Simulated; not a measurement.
# ZnZr, r2SCAN: a self-consistent calculation at fixed positions

Program: an electronic-structure code (development build), plane waves with its own PAW datasets. The cell matches entry 1540230 of the Crystallography Open Database, at 1.018 times its volume per atom.

## Input

Lengths are in Å, energies in eV and positions fractional. Keys for the starting density, mixing and convergence are left out.

```yaml
crystal:
  lattice:
    - [3.35561523, 0.0, 0.0]
    - [0.0, 3.35561523, 0.0]
    - [0.0, 0.0, 3.35561523]
  atoms:
    - { symbol: Zn, position: [0.0, 0.0, 0.0] }
    - { symbol: Zr, position: [0.5, 0.5, 0.5] }
kpoints:
  mp_grid: { grid: [5, 5, 5], shift: [0.0, 0.0, 0.0] }
magnetization:
  spin_polarized: false
scf:
  occupations: { method: fermi_dirac }
  lower_state_search: "off"
hamiltonian:
  pseudopotentials: { kind: paw }
  xc: r2scan
basis:
  ecutwfc: 500
```

## Result

- Free energy: -7521.3473 eV per cell, -3760.6737 eV per atom (its zero depends on the PAW datasets)
- Energy extrapolated to zero smearing: -7521.3417 eV per cell
- Valence electrons: 24
- k-points at the start of the run: 10
- Spin: not polarised

Electrons near each atom are the smooth valence density's integral over a sphere (radii in Å: Zn 1.40, Zr 1.40). The spheres may overlap, only waves up to 11 Å⁻¹ are summed, and the values aren't ionic charges.

| Atom | Electrons |
|---|---|
| Zn 1 | 11.43 |
| Zr 2 | 9.95 |

Long-wave Fourier components of the smooth valence density, as its integral over the cell times exp(-iG·r), in electrons:

| h k l | d, Å | Re | Im |
|---|---|---|---|
| 0 0 1 | 3.356 | 2.35 | 0.00 |
| 0 1 0 | 3.356 | 2.35 | 0.00 |
| 1 0 0 | 3.356 | 2.35 | 0.00 |
| 0 1 1 | 2.373 | 11.5 | 0.00 |
| 0 1 -1 | 2.373 | 11.5 | 0.00 |
| 1 0 1 | 2.373 | 11.5 | 0.00 |
| 1 0 -1 | 2.373 | 11.5 | 0.00 |
| 1 1 0 | 2.373 | 11.5 | 0.00 |
| 1 -1 0 | 2.373 | 11.5 | 0.00 |
| 1 1 1 | 1.937 | 3.17 | 0.00 |
| 1 1 -1 | 1.937 | 3.17 | 0.00 |
| 1 -1 1 | 1.937 | 3.17 | 0.00 |
| 1 -1 -1 | 1.937 | 3.17 | 0.00 |
| 0 0 2 | 1.678 | 7.65 | 0.00 |

This state isn't known to be the ground state.
